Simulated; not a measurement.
# SSr, PBE: a self-consistent calculation at fixed positions

Program: an electronic-structure code (development build), plane waves with its own PAW datasets. The cell is a known structure type with other elements put in, at an estimated volume. It was generated, and needn't be a real material.

## Input

Lengths are in Å, energies in eV and positions fractional. Keys for the starting density, mixing and convergence are left out.

```yaml
crystal:
  lattice:
    - [0.0, 3.049479, 3.049479]
    - [3.049479, 0.0, 3.049479]
    - [3.049479, 3.049479, 0.0]
  atoms:
    - { symbol: S, position: [0.0, 0.0, 0.0] }
    - { symbol: Sr, position: [0.5, 0.5, 0.5] }
kpoints:
  mp_grid: { grid: [5, 5, 5], shift: [0.0, 0.0, 0.0] }
magnetization:
  spin_polarized: false
scf:
  occupations: { method: cold, width: 0.0272 }
  lower_state_search: "off"
hamiltonian:
  pseudopotentials: { kind: paw }
  xc: pbe
basis:
  ecutwfc: 420
```

## Result

- Free energy: -4450.6100 eV per cell, -2225.3050 eV per atom (its zero depends on the PAW datasets)
- Energy extrapolated to zero smearing: -4450.6100 eV per cell
- Valence electrons: 16
- k-points at the start of the run: 10
- Spin: not polarised

Electrons near each atom are the smooth valence density's integral over a sphere (radii in Å: S 1.32, Sr 1.40). The spheres may overlap, only waves up to 11 Å⁻¹ are summed, and the values aren't ionic charges.

| Atom | Electrons |
|---|---|
| S 1 | 5.34 |
| Sr 2 | 8.02 |

Long-wave Fourier components of the smooth valence density, as its integral over the cell times exp(-iG·r), in electrons:

| h k l | d, Å | Re | Im |
|---|---|---|---|
| 0 0 1 | 3.521 | -2.03 | 0.00 |
| 0 1 0 | 3.521 | -2.03 | 0.00 |
| 1 0 0 | 3.521 | -2.03 | 0.00 |
| 1 1 1 | 3.521 | -2.03 | 0.00 |
| 0 1 1 | 3.050 | 7.53 | 0.00 |
| 1 0 1 | 3.050 | 7.53 | 0.00 |
| 1 1 0 | 3.050 | 7.53 | 0.00 |
| 0 1 -1 | 2.156 | 3.82 | 0.00 |
| 1 0 -1 | 2.156 | 3.82 | 0.00 |
| 1 1 2 | 2.156 | 3.82 | 0.00 |
| 1 2 1 | 2.156 | 3.82 | 0.00 |
| 1 -1 0 | 2.156 | 3.82 | 0.00 |
| 2 1 1 | 2.156 | 3.82 | 0.00 |
| 0 1 2 | 1.839 | -1.42 | 0.00 |

This state isn't known to be the ground state.
